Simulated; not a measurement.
# Ta2Ga2C8, r2SCAN: a self-consistent calculation at fixed positions

Program: an electronic-structure code (development build), plane waves with its own PAW datasets. The cell is disordered. It was generated, and needn't be a real material.

## Input

Lengths are in Å, energies in eV and positions fractional. Keys for the starting density, mixing and convergence are left out.

```yaml
crystal:
  lattice:
    - [6.430047, 1.468129, -0.120127]
    - [1.155656, 5.697515, -0.520069]
    - [-0.473659, -0.060928, 4.331203]
  atoms:
    - { symbol: Ta, position: [0.030957, 0.666938, 0.874057] }
    - { symbol: Ta, position: [0.391648, 0.398056, 0.382166] }
    - { symbol: Ga, position: [0.973363, 0.14102, 0.174907] }
    - { symbol: Ga, position: [0.533036, 0.680978, 0.822633] }
    - { symbol: C, position: [0.859787, 0.530304, 0.372229] }
    - { symbol: C, position: [0.634656, 0.290494, 0.925776] }
    - { symbol: C, position: [0.77367, 0.888991, 0.43188] }
    - { symbol: C, position: [0.246487, 0.142277, 0.855891] }
    - { symbol: C, position: [0.905048, 0.306864, 0.713903] }
    - { symbol: C, position: [0.521425, 0.973697, 0.14848] }
    - { symbol: C, position: [0.548012, 0.033267, 0.727403] }
    - { symbol: C, position: [0.24805, 0.878489, 0.475009] }
kpoints:
  mp_grid: { grid: [3, 4, 4], shift: [0.5, 0.5, 0.0] }
magnetization:
  spin_polarized: false
scf:
  occupations: { method: fermi_dirac, width: 0.0271 }
  lower_state_search: "off"
hamiltonian:
  pseudopotentials: { kind: paw }
  xc: r2scan
basis:
  ecutwfc: 500
```

## Result

- Free energy: -29453.0233 eV per cell, -2454.4186 eV per atom (its zero depends on the PAW datasets)
- Energy extrapolated to zero smearing: -29453.0182 eV per cell
- Valence electrons: 84
- k-points at the start of the run: 24
- Spin: not polarised

Electrons near each atom are the smooth valence density's integral over a sphere (radii in Å: Ta 1.40, Ga 1.40, C 1.06). The spheres may overlap, only waves up to 11 Å⁻¹ are summed, and the values aren't ionic charges.

| Atom | Electrons |
|---|---|
| Ta 1 | 10.79 |
| Ta 2 | 10.82 |
| Ga 3 | 12.15 |
| Ga 4 | 12.28 |
| C 5 | 3.41 |
| C 6 | 3.48 |
| C 7 | 3.40 |
| C 8 | 3.32 |
| C 9 | 3.36 |
| C 10 | 3.54 |
| C 11 | 3.56 |
| C 12 | 3.32 |

Long-wave Fourier components of the smooth valence density, as its integral over the cell times exp(-iG·r), in electrons:

| h k l | d, Å | Re | Im |
|---|---|---|---|
| 1 0 0 | 5.990 | -1.02 | 0.71 |
| 0 1 0 | 5.302 | -2.49 | 0.24 |
| 1 1 0 | 5.123 | 3.41 | -3.22 |
| 0 0 1 | 4.309 | 6.55 | 3.63 |
| 1 0 -1 | 3.646 | 6.32 | 11.1 |
| 1 1 -1 | 3.569 | -2.47 | -0.26 |
| 0 1 -1 | 3.481 | 17.6 | 8.51 |
| 1 0 1 | 3.366 | 3.57 | -5.39 |
| 1 -1 0 | 3.356 | 5.37 | 7.32 |
| 0 1 1 | 3.222 | -11.8 | -4.65 |
| 2 1 0 | 3.221 | 8.02 | -0.85 |
| 1 1 1 | 3.080 | 5.19 | -11.3 |
| 2 0 0 | 2.995 | 21.7 | 3.94 |
| 1 2 0 | 2.893 | -0.31 | -12.6 |

This state isn't known to be the ground state.
